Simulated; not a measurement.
# CB2TbNi2, PBE: a self-consistent calculation at fixed positions

Program: an electronic-structure code (development build), plane waves with its own PAW datasets. The cell is strained, with displaced atoms. It was generated, and needn't be a real material.

## Input

Lengths are in Å, energies in eV and positions fractional. Keys for the starting density, mixing and convergence are left out.

```yaml
crystal:
  lattice:
    - [-0.002091, 3.360533, 0.11181]
    - [3.499216, -0.002091, -0.057594]
    - [1.833376, 1.514568, -5.14709]
  atoms:
    - { symbol: C, position: [0.994812, 0.014846, 0.007826] }
    - { symbol: B, position: [0.151318, 0.153774, 0.715969] }
    - { symbol: B, position: [0.865534, 0.853816, 0.294491] }
    - { symbol: Tb, position: [0.488511, 0.463997, 0.032846] }
    - { symbol: Ni, position: [0.760844, 0.266593, 0.493098] }
    - { symbol: Ni, position: [0.245689, 0.744492, 0.504279] }
kpoints:
  mp_grid: { grid: [6, 6, 4], shift: [0.5, 0.5, 0.5] }
magnetization:
  spin_polarized: false
scf:
  occupations: { method: fermi_dirac }
  lower_state_search: "off"
hamiltonian:
  pseudopotentials: { kind: paw }
  xc: pbe
basis:
  ecutwfc: 420
```

## Result

- Free energy: -22183.2628 eV per cell, -3697.2105 eV per atom (its zero depends on the PAW datasets)
- Energy extrapolated to zero smearing: -22182.8837 eV per cell
- Valence electrons: 65
- k-points at the start of the run: 72
- Spin: not polarised

Electrons near each atom are the smooth valence density's integral over a sphere (radii in Å: C 1.06, B 1.15, Tb 1.40, Ni 1.38). The spheres may overlap, only waves up to 11 Å⁻¹ are summed, and the values aren't ionic charges.

| Atom | Electrons |
|---|---|
| C 1 | 4.30 |
| B 2 | 3.44 |
| B 3 | 3.69 |
| Tb 4 | 17.17 |
| Ni 5 | 18.46 |
| Ni 6 | 18.47 |

Long-wave Fourier components of the smooth valence density, as its integral over the cell times exp(-iG·r), in electrons:

| h k l | d, Å | Re | Im |
|---|---|---|---|
| 0 0 1 | 5.164 | -14.8 | -3.63 |
| 0 1 1 | 3.346 | -6.88 | -0.81 |
| 0 1 0 | 3.280 | -9.61 | -3.02 |
| 1 0 0 | 3.254 | -6.42 | -0.93 |
| 1 0 1 | 3.132 | -7.97 | 1.40 |
| 0 0 2 | 2.582 | 34.6 | -3.76 |
| 0 1 2 | 2.495 | -9.61 | 1.61 |
| 1 0 -1 | 2.485 | -11.4 | -2.44 |
| 1 1 1 | 2.422 | -10.7 | 1.59 |
| 1 -1 0 | 2.421 | -10.9 | -1.64 |
| 0 1 -1 | 2.414 | -6.03 | -4.22 |
| 1 0 2 | 2.328 | -8.99 | 3.14 |
| 1 -1 -1 | 2.253 | 33.1 | 0.92 |
| 1 1 0 | 2.213 | 31.9 | 1.26 |

This state isn't known to be the ground state.
